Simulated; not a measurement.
# Br2Li2O4H8, PBE: a self-consistent calculation at fixed positions

Program: an electronic-structure code (development build), plane waves with its own PAW datasets. The cell is a known structure type with other elements put in, then strained and with its atoms displaced. It was generated, and needn't be a real material.

## Input

Lengths are in Å, energies in eV and positions fractional. Keys for the starting density, mixing and convergence are left out.

```yaml
crystal:
  lattice:
    - [4.99647, 0.026268, 0.017978]
    - [2.477436, 5.856652, 0.037473]
    - [1.064829, 2.899415, 5.662298]
  atoms:
    - { symbol: Br, position: [0.248578, 0.123429, 0.21964] }
    - { symbol: Br, position: [0.75155, 0.857085, 0.758612] }
    - { symbol: Li, position: [0.306651, 0.402824, 0.467623] }
    - { symbol: Li, position: [0.690393, 0.580123, 0.526127] }
    - { symbol: O, position: [0.969591, 0.711147, 0.324448] }
    - { symbol: O, position: [0.031057, 0.26779, 0.695355] }
    - { symbol: O, position: [0.595897, 0.475898, 0.311361] }
    - { symbol: O, position: [0.396162, 0.538624, 0.669427] }
    - { symbol: H, position: [0.964684, 0.72576, 0.166415] }
    - { symbol: H, position: [0.006527, 0.298732, 0.811968] }
    - { symbol: H, position: [0.081471, 0.78736, 0.308549] }
    - { symbol: H, position: [0.920715, 0.18089, 0.725323] }
    - { symbol: H, position: [0.572705, 0.624039, 0.177483] }
    - { symbol: H, position: [0.464245, 0.353359, 0.82962] }
    - { symbol: H, position: [0.725262, 0.372481, 0.261697] }
    - { symbol: H, position: [0.275017, 0.644742, 0.727345] }
kpoints:
  mp_grid: { grid: [4, 4, 3], shift: [0.0, 0.0, 0.0] }
magnetization:
  spin_polarized: false
scf:
  occupations: { method: methfessel_paxton, width: 0.0435 }
  lower_state_search: "off"
hamiltonian:
  pseudopotentials: { kind: paw }
  xc: pbe
basis:
  ecutwfc: 420
```

## Result

- Free energy: -8376.9930 eV per cell, -523.5621 eV per atom (its zero depends on the PAW datasets)
- Energy extrapolated to zero smearing: -8376.9930 eV per cell
- Valence electrons: 52
- k-points at the start of the run: 26
- Spin: not polarised

Electrons near each atom are the smooth valence density's integral over a sphere (radii in Å: Br 1.40, Li 1.40, O 0.95, H 0.66). The spheres may overlap, only waves up to 11 Å⁻¹ are summed, and the values aren't ionic charges.

| Atom | Electrons |
|---|---|
| Br 1 | 6.10 |
| Br 2 | 6.10 |
| Li 3 | 4.20 |
| Li 4 | 4.60 |
| O 5 | 6.16 |
| O 6 | 6.26 |
| O 7 | 6.24 |
| O 8 | 6.05 |
| H 9 | 1.01 |
| H 10 | 1.45 |
| H 11 | 1.47 |
| H 12 | 1.38 |
| H 13 | 1.25 |
| H 14 | 0.77 |
| H 15 | 1.36 |
| H 16 | 1.25 |

Long-wave Fourier components of the smooth valence density, as its integral over the cell times exp(-iG·r), in electrons:

| h k l | d, Å | Re | Im |
|---|---|---|---|
| 0 0 1 | 5.644 | -11.9 | 0.04 |
| 0 1 0 | 5.190 | -11.4 | 0.64 |
| 0 1 1 | 5.189 | 12.0 | -0.54 |
| 1 0 0 | 4.590 | 1.43 | -0.01 |
| 1 1 0 | 4.294 | 0.06 | -0.96 |
| 1 1 1 | 4.220 | -3.01 | -0.95 |
| 1 0 -1 | 3.606 | 1.02 | -0.74 |
| 1 0 1 | 3.518 | 0.71 | 0.63 |
| 0 1 -1 | 3.164 | 4.58 | -1.78 |
| 0 1 2 | 3.163 | -3.94 | -0.19 |
| 1 2 1 | 3.074 | 2.23 | -0.49 |
| 1 -1 -1 | 2.974 | 15.2 | -0.24 |
| 1 -1 0 | 2.949 | 13.4 | -0.13 |
| 1 1 -1 | 2.948 | -3.79 | -0.93 |

This state isn't known to be the ground state.
